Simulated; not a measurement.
# Ni2Pr2, a composed functional: a self-consistent calculation at fixed positions

Program: an electronic-structure code (development build), plane waves with its own PAW datasets. The cell matches entry 1534001 of the Crystallography Open Database, at 0.988 times its volume per atom.

## Input

Lengths are in Å, energies in eV and positions fractional. Keys for the starting density, mixing and convergence are left out.

```yaml
crystal:
  lattice:
    - [1.9078067, 5.25073905, 0.0]
    - [1.9078067, -5.25073905, 0.0]
    - [0.0, 0.0, -4.3517934]
  atoms:
    - { symbol: Ni, position: [0.0724, 0.9276, 0.25] }
    - { symbol: Ni, position: [0.9276, 0.0724, 0.75] }
    - { symbol: Pr, position: [0.36178, 0.63822, 0.25] }
    - { symbol: Pr, position: [0.63822, 0.36178, 0.75] }
kpoints:
  mp_grid: { grid: [3, 3, 3], shift: [0, 0, 0] }
magnetization:
  spin_polarized: false
scf:
  occupations: { method: fermi_dirac, width: 0.0144 }
hamiltonian:
  pseudopotentials: { kind: paw }
  xc:
    exchange: hjs_pbesol
    correlation: pbesol
    exx: { coeff: 0.153, omega: 0.219 }
basis:
  ecutwfc: 420
```

## Result

The hybrid ran on the mesh above. Its free energy and density were then corrected to a 5×5×4 mesh, by adding the change that a PBEsol run showed between the two meshes.

- Free energy: -25334.3205 eV per cell, -6333.5801 eV per atom (its zero depends on the PAW datasets)
- Valence electrons: 62
- k-points at the start of the run: 8
- Spin: not polarised

Electrons near each atom are the smooth valence density's integral over a sphere (radii in Å: Ni 1.38, Pr 1.40). The spheres may overlap, only waves up to 11 Å⁻¹ are summed, and the values aren't ionic charges.

| Atom | Electrons |
|---|---|
| Ni 1 | 17.66 |
| Ni 2 | 17.66 |
| Pr 3 | 10.41 |
| Pr 4 | 10.41 |

Long-wave Fourier components of the smooth valence density, as its integral over the cell times exp(-iG·r), in electrons:

| h k l | d, Å | Re | Im |
|---|---|---|---|
| 1 -1 0 | 5.251 | 17.0 | 0.00 |
| 0 1 0 | 3.586 | 17.5 | 0.00 |
| 1 0 0 | 3.586 | 17.5 | 0.00 |
| 1 -1 1 | 3.351 | -10.0 | 0.00 |
| 1 -1 -1 | 3.351 | 10.0 | 0.00 |
| 0 1 1 | 2.768 | 19.0 | 0.00 |
| 0 1 -1 | 2.768 | -19.0 | 0.00 |
| 1 0 1 | 2.768 | -19.0 | 0.00 |
| 1 0 -1 | 2.768 | 19.0 | 0.00 |
| 2 -2 0 | 2.625 | -14.8 | 0.00 |
| 1 -2 0 | 2.579 | 12.6 | 0.00 |
| 2 -1 0 | 2.579 | 12.6 | 0.00 |
| 2 -2 1 | 2.248 | -24.4 | 0.00 |
| 2 -2 -1 | 2.248 | 24.4 | 0.00 |

This state isn't known to be the ground state.
